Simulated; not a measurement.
# Te4V2C4, PBE: a self-consistent calculation at fixed positions

Program: an electronic-structure code (development build), plane waves with its own PAW datasets. The cell is a known structure type with other elements put in, at an estimated volume. It was generated, and needn't be a real material.

## Input

Lengths are in Å, energies in eV and positions fractional. Keys for the starting density, mixing and convergence are left out.

```yaml
crystal:
  lattice:
    - [3.487425, 0.0, 0.0]
    - [1.743713, -5.672259, 0.0]
    - [0.0, 0.0, -8.552378]
  atoms:
    - { symbol: Te, position: [0.142, 0.716, 0.931] }
    - { symbol: Te, position: [0.858, 0.284, 0.431] }
    - { symbol: Te, position: [0.858, 0.284, 0.069] }
    - { symbol: Te, position: [0.142, 0.716, 0.569] }
    - { symbol: V, position: [0.406, 0.188, 0.75] }
    - { symbol: V, position: [0.594, 0.812, 0.25] }
    - { symbol: C, position: [0.755, 0.49, 0.75] }
    - { symbol: C, position: [0.245, 0.51, 0.25] }
    - { symbol: C, position: [0.5, 0.0, 0.0] }
    - { symbol: C, position: [0.5, 0.0, 0.5] }
kpoints:
  mp_grid: { grid: [5, 3, 2], shift: [0.5, 0.0, 0.0] }
magnetization:
  spin_polarized: false
scf:
  occupations: { method: gaussian, width: 0.0189 }
  lower_state_search: "off"
hamiltonian:
  pseudopotentials: { kind: paw }
  xc: pbe
basis:
  ecutwfc: 420
```

## Result

- Free energy: -34732.1104 eV per cell, -3473.2110 eV per atom (its zero depends on the PAW datasets)
- Energy extrapolated to zero smearing: -34732.1088 eV per cell
- Valence electrons: 106
- k-points at the start of the run: 16
- Spin: not polarised

Electrons near each atom are the smooth valence density's integral over a sphere (radii in Å: Te 1.40, V 1.40, C 1.06). The spheres may overlap, only waves up to 11 Å⁻¹ are summed, and the values aren't ionic charges.

| Atom | Electrons |
|---|---|
| Te 1 | 13.98 |
| Te 2 | 13.98 |
| Te 3 | 13.98 |
| Te 4 | 13.98 |
| V 5 | 11.76 |
| V 6 | 11.76 |
| C 7 | 3.34 |
| C 8 | 3.34 |
| C 9 | 3.53 |
| C 10 | 3.53 |

Long-wave Fourier components of the smooth valence density, as its integral over the cell times exp(-iG·r), in electrons:

| h k l | d, Å | Re | Im |
|---|---|---|---|
| 0 1 0 | 5.672 | -2.89 | 0.00 |
| 0 1 1 | 4.727 | -0.55 | 0.00 |
| 0 1 -1 | 4.727 | 0.55 | 0.00 |
| 0 0 2 | 4.276 | 10.4 | 0.00 |
| 0 1 2 | 3.415 | -1.97 | 0.00 |
| 0 1 -2 | 3.415 | -1.97 | 0.00 |
| 1 0 0 | 3.333 | 5.68 | 0.00 |
| 1 1 0 | 3.333 | 5.69 | 0.00 |
| 1 0 1 | 3.106 | 17.2 | 0.00 |
| 1 0 -1 | 3.106 | -17.2 | 0.00 |
| 1 1 1 | 3.106 | -17.2 | 0.00 |
| 1 1 -1 | 3.106 | 17.2 | 0.00 |
| 0 2 0 | 2.836 | -34.9 | 0.00 |
| 0 2 1 | 2.692 | 16.0 | 0.00 |

This state isn't known to be the ground state.
